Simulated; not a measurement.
# C6NOH7, r2SCAN: a self-consistent calculation at fixed positions

Program: an electronic-structure code (development build), plane waves with its own PAW datasets. The system is an isolated atom, molecule or cluster in a periodic box.

## Input

Lengths are in Å, energies in eV and positions fractional. Keys for the starting density, mixing and convergence are left out.

```yaml
crystal:
  lattice:
    - [14.346589, 0.0, 0.0]
    - [0.0, 14.824668, 0.0]
    - [0.0, 0.0, 14.16699]
  atoms:
    - { symbol: C, position: [0.489122347, 0.453295784, 0.534755592] }
    - { symbol: C, position: [0.532135371, 0.538577802, 0.53354049] }
    - { symbol: C, position: [0.513915042, 0.601902642, 0.460571571] }
    - { symbol: "N", position: [0.447518774, 0.588800151, 0.396400698] }
    - { symbol: C, position: [0.39250026, 0.500957904, 0.399165921] }
    - { symbol: C, position: [0.418525859, 0.431918027, 0.462726005] }
    - { symbol: C, position: [0.520848432, 0.375369044, 0.608239369] }
    - { symbol: O, position: [0.605550621, 0.555770523, 0.599309105] }
    - { symbol: H, position: [0.539515578, 0.668928906, 0.461249549] }
    - { symbol: H, position: [0.342103546, 0.499911675, 0.346440496] }
    - { symbol: H, position: [0.384673231, 0.374163159, 0.472562507] }
    - { symbol: H, position: [0.547290162, 0.416083628, 0.653559504] }
    - { symbol: H, position: [0.455578482, 0.345638465, 0.61117137] }
    - { symbol: H, position: [0.564253814, 0.331071094, 0.565988434] }
    - { symbol: H, position: [0.657896454, 0.516474428, 0.589482505] }
kpoints:
  mp_grid: { grid: [1, 1, 1], shift: [0.0, 0.0, 0.0] }
magnetization:
  spin_polarized: false
scf:
  occupations: { method: fermi_dirac }
  lower_state_search: "off"
hamiltonian:
  pseudopotentials: { kind: paw }
  xc: r2scan
basis:
  ecutwfc: 500
```

## Result

- Free energy: -2571.9590 eV per cell, -171.4639 eV per atom (its zero depends on the PAW datasets)
- Energy extrapolated to zero smearing: -2571.9590 eV per cell
- Valence electrons: 42
- k-points at the start of the run: 1
- Spin: not polarised

Electrons near each atom are the smooth valence density's integral over a sphere (radii in Å: C 1.06, N 1.02, O 0.95, H 0.66). The spheres may overlap, only waves up to 11 Å⁻¹ are summed, and the values aren't ionic charges.

| Atom | Electrons |
|---|---|
| C 1 | 4.47 |
| C 2 | 4.76 |
| C 3 | 4.84 |
| N 4 | 5.22 |
| C 5 | 4.45 |
| C 6 | 4.64 |
| C 7 | 4.73 |
| O 8 | 5.98 |
| H 9 | 0.91 |
| H 10 | 0.94 |
| H 11 | 1.00 |
| H 12 | 1.05 |
| H 13 | 0.95 |
| H 14 | 0.88 |
| H 15 | 1.06 |

Long-wave Fourier components of the smooth valence density, as its integral over the cell times exp(-iG·r), in electrons:

| h k l | d, Å | Re | Im |
|---|---|---|---|
| 0 1 0 | 14.825 | -35.6 | 0.75 |
| 1 0 0 | 14.347 | -36.8 | -1.00 |
| 0 0 1 | 14.167 | -35.5 | 1.50 |
| 1 1 0 | 10.309 | 29.3 | 0.50 |
| 1 -1 0 | 10.309 | 32.7 | 1.57 |
| 0 1 1 | 10.242 | 33.7 | -1.62 |
| 0 1 -1 | 10.242 | 26.5 | 0.06 |
| 1 0 1 | 10.081 | 24.7 | -0.77 |
| 1 0 -1 | 10.081 | 37.8 | 2.39 |
| 1 1 1 | 8.336 | -22.4 | 0.07 |
| 1 1 -1 | 8.336 | -27.0 | -0.41 |
| 1 -1 1 | 8.336 | -18.3 | 0.19 |
| 1 -1 -1 | 8.336 | -37.8 | -3.16 |
| 0 2 0 | 7.412 | 20.6 | -2.52 |

This state isn't known to be the ground state.
